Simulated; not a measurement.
# Rb2Cu6S4, r2SCAN: a self-consistent calculation at fixed positions

Program: an electronic-structure code (development build), plane waves with its own PAW datasets. The cell is strained, with displaced atoms. It was generated, and needn't be a real material.

## Input

Lengths are in Å, energies in eV and positions fractional. Keys for the starting density, mixing and convergence are left out.

```yaml
crystal:
  lattice:
    - [-0.001036, 3.901268, -0.010061]
    - [7.350694, -1.952581, 0.032241]
    - [3.111802, 0.018934, -7.67506]
  atoms:
    - { symbol: Rb, position: [0.146309, 0.269261, 0.951288] }
    - { symbol: Rb, position: [0.886614, 0.729714, 0.050684] }
    - { symbol: Cu, position: [0.584291, 0.188689, 0.342773] }
    - { symbol: Cu, position: [0.405039, 0.841423, 0.638396] }
    - { symbol: Cu, position: [0.706846, 0.385881, 0.5418] }
    - { symbol: Cu, position: [0.303455, 0.61162, 0.440345] }
    - { symbol: Cu, position: [0.104218, 0.129259, 0.591881] }
    - { symbol: Cu, position: [0.903014, 0.862163, 0.414732] }
    - { symbol: S, position: [0.479255, 0.947069, 0.265008] }
    - { symbol: S, position: [0.561391, 0.037483, 0.731594] }
    - { symbol: S, position: [0.177469, 0.406905, 0.332561] }
    - { symbol: S, position: [0.805853, 0.613217, 0.675553] }
kpoints:
  mp_grid: { grid: [5, 3, 3], shift: [0.0, 0.5, 0.0] }
magnetization:
  spin_polarized: false
scf:
  occupations: { method: fermi_dirac }
  lower_state_search: "off"
hamiltonian:
  pseudopotentials: { kind: paw }
  xc: r2scan
basis:
  ecutwfc: 500
```

## Result

- Free energy: -49972.1245 eV per cell, -4164.3437 eV per atom (its zero depends on the PAW datasets)
- Energy extrapolated to zero smearing: -49972.1242 eV per cell
- Valence electrons: 156
- k-points at the start of the run: 23
- Spin: not polarised

Electrons near each atom are the smooth valence density's integral over a sphere (radii in Å: Rb 1.40, Cu 1.40, S 1.32). The spheres may overlap, only waves up to 11 Å⁻¹ are summed, and the values aren't ionic charges.

| Atom | Electrons |
|---|---|
| Rb 1 | 7.48 |
| Rb 2 | 7.51 |
| Cu 3 | 18.71 |
| Cu 4 | 19.13 |
| Cu 5 | 18.76 |
| Cu 6 | 19.01 |
| Cu 7 | 18.89 |
| Cu 8 | 18.93 |
| S 9 | 5.67 |
| S 10 | 5.97 |
| S 11 | 5.68 |
| S 12 | 5.44 |

Long-wave Fourier components of the smooth valence density, as its integral over the cell times exp(-iG·r), in electrons:

| h k l | d, Å | Re | Im |
|---|---|---|---|
| 0 0 1 | 7.686 | -78.2 | -2.53 |
| 0 1 0 | 6.822 | 13.1 | -0.13 |
| 0 1 1 | 6.426 | -5.42 | 3.57 |
| 0 1 -1 | 4.360 | -1.06 | -4.95 |
| 0 1 2 | 4.056 | -15.9 | -4.60 |
| 0 0 2 | 3.843 | 27.8 | 1.16 |
| 1 -1 0 | 3.753 | -7.35 | -3.83 |
| 1 0 0 | 3.748 | -7.62 | -0.85 |
| 0 2 1 | 3.664 | -6.96 | 0.49 |
| 1 0 1 | 3.521 | 17.8 | 2.14 |
| 1 -1 -1 | 3.510 | 11.1 | 0.55 |
| 0 2 0 | 3.411 | -18.0 | 3.43 |
| 1 -1 1 | 3.250 | 3.62 | 2.88 |
| 1 0 -1 | 3.235 | -0.50 | -1.96 |

This state isn't known to be the ground state.
